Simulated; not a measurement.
# Cu2Te4Ga2, PBE: a self-consistent calculation at fixed positions

Program: an electronic-structure code (development build), plane waves with its own PAW datasets. The cell is strained, with displaced atoms. It was generated, and needn't be a real material.

## Input

Lengths are in Å, energies in eV and positions fractional. Keys for the starting density, mixing and convergence are left out.

```yaml
crystal:
  lattice:
    - [0.02058, 5.900756, 0.002033]
    - [6.195082, 0.02058, -0.026039]
    - [3.133701, 2.958649, -5.98419]
  atoms:
    - { symbol: Cu, position: [0.980487, 0.024851, 0.967476] }
    - { symbol: Cu, position: [0.734207, 0.285811, 0.48655] }
    - { symbol: Te, position: [0.402823, 0.365782, 0.719101] }
    - { symbol: Te, position: [0.550645, 0.107214, 0.272321] }
    - { symbol: Te, position: [0.918131, 0.893361, 0.740222] }
    - { symbol: Te, position: [0.115057, 0.649375, 0.235279] }
    - { symbol: Ga, position: [0.552651, 0.49102, 0.976927] }
    - { symbol: Ga, position: [0.244598, 0.752023, 0.478952] }
kpoints:
  mp_grid: { grid: [4, 4, 3], shift: [0.0, 0.0, 0.0] }
magnetization:
  spin_polarized: false
scf:
  occupations: { method: fermi_dirac }
  lower_state_search: "off"
hamiltonian:
  pseudopotentials: { kind: paw }
  xc: pbe
basis:
  ecutwfc: 420
```

## Result

- Free energy: -48736.1777 eV per cell, -6092.0222 eV per atom (its zero depends on the PAW datasets)
- Energy extrapolated to zero smearing: -48736.1731 eV per cell
- Valence electrons: 128
- k-points at the start of the run: 26
- Spin: not polarised

Electrons near each atom are the smooth valence density's integral over a sphere (radii in Å: Cu 1.40, Te 1.40, Ga 1.40). The spheres may overlap, only waves up to 11 Å⁻¹ are summed, and the values aren't ionic charges.

| Atom | Electrons |
|---|---|
| Cu 1 | 18.59 |
| Cu 2 | 18.65 |
| Te 3 | 14.28 |
| Te 4 | 14.32 |
| Te 5 | 14.26 |
| Te 6 | 14.22 |
| Ga 7 | 11.96 |
| Ga 8 | 12.35 |

Long-wave Fourier components of the smooth valence density, as the integral over the cell of the density times exp(-iG·r), in electrons:

| h k l | d, Å | Re | Im |
|---|---|---|---|
| 0 0 1 | 5.972 | -4.46 | 2.12 |
| 0 1 1 | 5.519 | 12.9 | 7.36 |
| 0 1 0 | 5.480 | 6.23 | -8.14 |
| 1 0 0 | 5.292 | 3.23 | 6.02 |
| 1 0 1 | 5.289 | 6.98 | 4.75 |
| 1 1 1 | 4.287 | -0.67 | 8.52 |
| 1 -1 0 | 4.258 | -0.01 | -16.5 |
| 1 1 2 | 3.492 | 53.2 | -31.8 |
| 1 -1 -1 | 3.478 | 48.2 | -40.6 |
| 1 1 0 | 3.474 | 50.2 | 34.7 |
| 1 -1 1 | 3.457 | 42.8 | 54.0 |
| 0 1 2 | 3.362 | 0.27 | -1.69 |
| 0 1 -1 | 3.336 | 4.20 | 3.87 |
| 1 0 -1 | 3.301 | 13.8 | -5.55 |

This state isn't known to be the ground state.
